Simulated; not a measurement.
# BrCuRb2F8, a composed functional: a self-consistent calculation at fixed positions

Program: an electronic-structure code (development build), plane waves with its own PAW datasets. The cell is a crystal's, with a point defect. It was generated, and needn't be a real material.

## Input

Lengths are in Å, energies in eV and positions fractional. Keys for the starting density, mixing and convergence are left out.

```yaml
crystal:
  lattice:
    - [0.055103, 5.893165, -0.014771]
    - [6.236914, 0.055103, 0.049173]
    - [3.101255, 2.987578, -5.469229]
  atoms:
    - { symbol: Br, position: [0.498277, 0.980899, 0.012492] }
    - { symbol: Cu, position: [0.996856, 0.49361, 0.006279] }
    - { symbol: Rb, position: [0.242741, 0.248201, 0.507487] }
    - { symbol: Rb, position: [0.758722, 0.762665, 0.489186] }
    - { symbol: F, position: [0.772846, 0.255301, 0.76141] }
    - { symbol: F, position: [0.265426, 0.465595, 0.777922] }
    - { symbol: F, position: [0.473283, 0.974628, 0.752885] }
    - { symbol: F, position: [0.962569, 0.763997, 0.776141] }
    - { symbol: F, position: [0.736978, 0.531161, 0.237206] }
    - { symbol: F, position: [0.230516, 0.724595, 0.232422] }
    - { symbol: F, position: [0.042714, 0.243375, 0.232279] }
    - { symbol: F, position: [0.540669, 0.037193, 0.234133] }
kpoints:
  mp_grid: { grid: [4, 4, 4], shift: [0.0, 0.0, 0.0] }
magnetization:
  spin_polarized: false
scf:
  occupations: { method: cold, width: 0.0151 }
  lower_state_search: "off"
hamiltonian:
  pseudopotentials: { kind: paw }
  xc: { exchange: { rpbe: 0.62, b88: 0.38 }, correlation: lyp }
basis:
  ecutwfc: 420
```

## Result

- Free energy: -22463.5049 eV per cell, -1871.9587 eV per atom (its zero depends on the PAW datasets)
- Energy extrapolated to zero smearing: -22463.5049 eV per cell
- Valence electrons: 100
- k-points at the start of the run: 36
- Spin: not polarised

Electrons near each atom are the smooth valence density's integral over a sphere (radii in Å: Br 1.40, Cu 1.40, Rb 1.40, F 0.96). The spheres may overlap, only waves up to 11 Å⁻¹ are summed, and the values aren't ionic charges.

| Atom | Electrons |
|---|---|
| Br 1 | 7.02 |
| Cu 2 | 19.88 |
| Rb 3 | 7.50 |
| Rb 4 | 7.50 |
| F 5 | 6.71 |
| F 6 | 6.68 |
| F 7 | 6.71 |
| F 8 | 6.66 |
| F 9 | 6.68 |
| F 10 | 6.75 |
| F 11 | 6.68 |
| F 12 | 6.73 |

Long-wave Fourier components of the smooth valence density, as its integral over the cell times exp(-iG·r), in electrons:

| h k l | d, Å | Re | Im |
|---|---|---|---|
| 0 0 1 | 5.486 | 13.7 | -1.19 |
| 0 1 0 | 5.459 | -11.9 | -0.88 |
| 0 1 1 | 5.384 | -12.7 | 1.87 |
| 1 0 1 | 5.202 | 12.7 | -0.78 |
| 1 0 0 | 5.180 | 13.2 | 0.65 |
| 1 1 1 | 4.322 | -25.3 | 0.65 |
| 1 -1 0 | 4.244 | -25.6 | 2.04 |
| 1 1 0 | 3.407 | -30.7 | 0.60 |
| 1 1 2 | 3.383 | -30.0 | -0.15 |
| 1 -1 1 | 3.381 | -28.6 | 1.52 |
| 1 -1 -1 | 3.333 | -27.7 | -0.23 |
| 0 1 -1 | 3.177 | -13.5 | -1.46 |
| 0 1 2 | 3.133 | -12.9 | -0.38 |
| 0 2 1 | 3.118 | 13.1 | 0.44 |

This state isn't known to be the ground state.
